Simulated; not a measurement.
# Lu2Zn2, a composed functional: a self-consistent calculation at fixed positions

Program: an electronic-structure code (development build), plane waves with its own PAW datasets. The cell is strained, with displaced atoms. It was generated, and needn't be a real material.

## Input

Lengths are in Å, energies in eV and positions fractional. Keys for the starting density, mixing and convergence are left out.

```yaml
crystal:
  lattice:
    - [6.855925, 0.02816, 0.084842]
    - [0.01408, 3.395621, -0.00396]
    - [0.042421, -0.00396, 3.489296]
  atoms:
    - { symbol: Lu, position: [0.987477, 0.932305, 0.958249] }
    - { symbol: Lu, position: [0.501485, 0.98837, 0.053997] }
    - { symbol: Zn, position: [0.252699, 0.501702, 0.555017] }
    - { symbol: Zn, position: [0.755767, 0.541987, 0.561281] }
kpoints:
  mp_grid: { grid: [2, 3, 3], shift: [0, 0, 0] }
magnetization:
  spin_polarized: false
scf:
  occupations: { method: fermi_dirac }
hamiltonian:
  pseudopotentials: { kind: paw }
  xc:
    exchange: hjs_pbesol
    correlation: pbesol
    exx: { coeff: 0.227, omega: 0.157 }
basis:
  ecutwfc: 420
```

## Result

The hybrid ran on the mesh above. Its free energy and density were then corrected to a 3×5×5 mesh, by adding the change that a PBEsol run showed between the two meshes.

- Free energy: -35861.8184 eV per cell, -8965.4546 eV per atom (its zero depends on the PAW datasets)
- Valence electrons: 74
- k-points at the start of the run: 10
- Spin: not polarised

Electrons near each atom are the smooth valence density's integral over a sphere (radii in Å: Lu 1.40, Zn 1.40). The spheres may overlap, only waves up to 11 Å⁻¹ are summed, and the values aren't ionic charges.

| Atom | Electrons |
|---|---|
| Lu 1 | 22.96 |
| Lu 2 | 22.83 |
| Zn 3 | 11.36 |
| Zn 4 | 11.48 |

Long-wave Fourier components of the smooth valence density, as its integral over the cell times exp(-iG·r), in electrons:

| h k l | d, Å | Re | Im |
|---|---|---|---|
| 1 0 0 | 6.854 | 0.16 | 2.00 |
| 0 0 1 | 3.489 | 18.3 | 5.24 |
| 2 0 0 | 3.427 | 18.4 | 3.53 |
| 0 1 0 | 3.396 | 17.2 | 11.4 |
| 1 0 1 | 3.140 | -0.44 | 12.1 |
| 1 0 -1 | 3.079 | 0.81 | -8.76 |
| 1 1 0 | 3.053 | -4.44 | 7.65 |
| 1 -1 0 | 3.033 | 1.02 | -4.22 |
| 2 0 1 | 2.475 | 41.6 | -5.25 |
| 0 1 -1 | 2.436 | 42.7 | 11.7 |
| 0 1 1 | 2.430 | 38.6 | -1.54 |
| 2 1 0 | 2.422 | 41.5 | 6.18 |
| 2 0 -1 | 2.415 | 42.8 | 7.64 |
| 2 -1 0 | 2.402 | 43.5 | -4.01 |

This state isn't known to be the ground state.
